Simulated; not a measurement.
# Rb2Gd2Zn2Te6, a composed functional: a self-consistent calculation at fixed positions

Program: an electronic-structure code (development build), plane waves with its own PAW datasets. The cell is a slab in vacuum. It was generated, and needn't be a real material.

## Input

Lengths are in Å, energies in eV and positions fractional. Keys for the starting density, mixing and convergence are left out.

```yaml
crystal:
  lattice:
    - [12.172279, 0.0, 0.0]
    - [-0.395887, -8.589202, 0.0]
    - [0.0, 0.0, 20.40312979]
  atoms:
    - { symbol: Rb, position: [0.760467, 0.595429, 0.58339725] }
    - { symbol: Rb, position: [0.263378, 0.524211, 0.48848145] }
    - { symbol: Gd, position: [0.007869, 0.031398, 0.44936719] }
    - { symbol: Gd, position: [0.479601, 0.011784, 0.43380298] }
    - { symbol: Zn, position: [0.747057, 0.154869, 0.53760231] }
    - { symbol: Zn, position: [0.230648, 0.034415, 0.55323178] }
    - { symbol: Te, position: [0.944556, 0.330372, 0.51453638] }
    - { symbol: Te, position: [0.442161, 0.798529, 0.57307726] }
    - { symbol: Te, position: [0.044927, 0.810835, 0.55902159] }
    - { symbol: Te, position: [0.552942, 0.324383, 0.5173205] }
    - { symbol: Te, position: [0.761488, 0.895364, 0.45401498] }
    - { symbol: Te, position: [0.25538, 0.145193, 0.41660275] }
kpoints:
  mp_grid: { grid: [2, 2, 1], shift: [0.0, 0.5, 0.0] }
magnetization:
  spin_polarized: false
scf:
  occupations: { method: fermi_dirac }
  lower_state_search: "off"
hamiltonian:
  pseudopotentials: { kind: paw }
  xc: { exchange: rpw86, correlation: lyp }
efield:
  axis: 3
  dipole_correction: true
basis:
  ecutwfc: 420
```

## Result

- Free energy: -74241.0253 eV per cell, -6186.7521 eV per atom (its zero depends on the PAW datasets)
- Energy extrapolated to zero smearing: -74240.7169 eV per cell
- Valence electrons: 174
- k-points at the start of the run: 2
- Spin: not polarised

Electrons near each atom are the smooth valence density's integral over a sphere (radii in Å: Rb 1.40, Gd 1.40, Zn 1.40, Te 1.40). The spheres may overlap, only waves up to 11 Å⁻¹ are summed, and the values aren't ionic charges.

| Atom | Electrons |
|---|---|
| Rb 1 | 7.42 |
| Rb 2 | 7.41 |
| Gd 3 | 15.76 |
| Gd 4 | 15.69 |
| Zn 5 | 10.94 |
| Zn 6 | 10.84 |
| Te 7 | 14.08 |
| Te 8 | 13.97 |
| Te 9 | 14.05 |
| Te 10 | 14.02 |
| Te 11 | 14.08 |
| Te 12 | 14.14 |

Long-wave Fourier components of the smooth valence density, as its integral over the cell times exp(-iG·r), in electrons:

| h k l | d, Å | Re | Im |
|---|---|---|---|
| 0 0 1 | 20.403 | -161 | 1.34 |
| 1 0 0 | 12.159 | 2.11 | -2.45 |
| 1 0 1 | 10.445 | -7.96 | 1.45 |
| 1 0 -1 | 10.445 | 1.88 | -0.15 |
| 0 0 2 | 10.202 | 127 | -2.86 |
| 0 1 0 | 8.589 | 52.6 | -11.7 |
| 0 1 1 | 7.916 | -60.0 | -1.54 |
| 0 1 -1 | 7.916 | -34.9 | 26.6 |
| 1 0 2 | 7.815 | 12.9 | 2.59 |
| 1 0 -2 | 7.815 | -2.12 | 5.44 |
| 1 -1 0 | 7.173 | 2.17 | -10.6 |
| 1 1 0 | 6.868 | 2.89 | -11.6 |
| 0 0 3 | 6.801 | -81.2 | 4.62 |
| 1 -1 1 | 6.767 | 3.17 | -1.84 |

This state isn't known to be the ground state.
